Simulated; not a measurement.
# V2Ga2O8, LDA +U: a self-consistent calculation at fixed positions

Program: an electronic-structure code (development build), plane waves with its own PAW datasets. The cell is a known structure type with other elements put in, at an estimated volume. It was generated, and needn't be a real material.

## Input

Lengths are in Å, energies in eV and positions fractional. Keys for the starting density, mixing and convergence are left out.

```yaml
crystal:
  lattice:
    - [-2.38731761, 2.38731761, 3.23505931]
    - [2.38731761, -2.38731761, 3.23505931]
    - [4.77463522, 4.77463522, -6.47011862]
  atoms:
    - { symbol: V, position: [0.0, 0.0, 0.0] }
    - { symbol: V, position: [0.0, 0.0, 0.5] }
    - { symbol: Ga, position: [0.25, 0.75, 0.25] }
    - { symbol: Ga, position: [0.25, 0.75, 0.75] }
    - { symbol: O, position: [0.389, 0.35, 0.2515] }
    - { symbol: O, position: [0.389, 0.35, 0.7515] }
    - { symbol: O, position: [0.65, 0.153, 0.0195] }
    - { symbol: O, position: [0.65, 0.153, 0.5195] }
    - { symbol: O, position: [0.847, 0.886, 0.2485] }
    - { symbol: O, position: [0.847, 0.886, 0.7485] }
    - { symbol: O, position: [0.114, 0.611, 0.4805] }
    - { symbol: O, position: [0.114, 0.611, 0.9805] }
kpoints:
  mp_grid: { grid: [5, 5, 3], shift: [0.0, 0.0, 0.5] }
magnetization:
  spin_polarized: true
scf:
  occupations: { method: fermi_dirac }
hamiltonian:
  pseudopotentials: { kind: paw }
  xc: lda
  hubbard:
    projectors: all-electron-ortho-atomic
    sites: [{ species: V, l: d, u_eff: 5.36 }, { species: O, l: p, u_eff: 0.0 }]
    v: [{ species: [V, O], l: [d, p], v: 0.87, r_cut: 2.24 }]
basis:
  ecutwfc: 420
```

## Result

- Free energy: -17566.2097 eV per cell, -1463.8508 eV per atom (its zero depends on the PAW datasets)
- Energy extrapolated to zero smearing: -17566.2097 eV per cell
- Valence electrons: 100
- k-points at the start of the run: 38
- Spin: collinear, with every site's spin moment under 0.01 μB

Electrons near each atom are the smooth valence density's integral over a sphere (radii in Å: V 1.40, Ga 1.40, O 0.95). The spheres may overlap, only waves up to 11 Å⁻¹ are summed, and the values aren't ionic charges.

| Atom | Electrons |
|---|---|
| V 1 | 13.14 |
| V 2 | 13.14 |
| Ga 3 | 12.33 |
| Ga 4 | 12.33 |
| O 5 | 5.54 |
| O 6 | 5.54 |
| O 7 | 5.54 |
| O 8 | 5.54 |
| O 9 | 5.54 |
| O 10 | 5.54 |
| O 11 | 5.54 |
| O 12 | 5.54 |

Long-wave Fourier components of the smooth valence density, as its integral over the cell times exp(-iG·r), in electrons:

| h k l | d, Å | Re | Im |
|---|---|---|---|
| 0 1 0 | 3.842 | 18.4 | 16.6 |
| 0 1 -2 | 3.842 | 18.4 | -16.6 |
| 1 0 0 | 3.842 | 18.4 | -16.6 |
| 1 0 -2 | 3.842 | 18.4 | 16.6 |
| 0 0 2 | 3.376 | -2.06 | 0.00 |
| 1 -1 0 | 3.376 | -2.06 | 0.00 |
| 1 1 -2 | 3.235 | 1.80 | 0.00 |
| 1 -1 2 | 2.387 | 0.77 | 0.00 |
| 1 -1 -2 | 2.387 | 0.77 | 0.00 |
| 0 2 -2 | 2.336 | 28.9 | -28.2 |
| 1 1 0 | 2.336 | 28.9 | 28.2 |
| 1 1 -4 | 2.336 | 28.9 | 28.2 |
| 2 0 -2 | 2.336 | 28.9 | -28.2 |
| 0 1 2 | 2.028 | 7.38 | -16.0 |

This state isn't known to be the ground state.
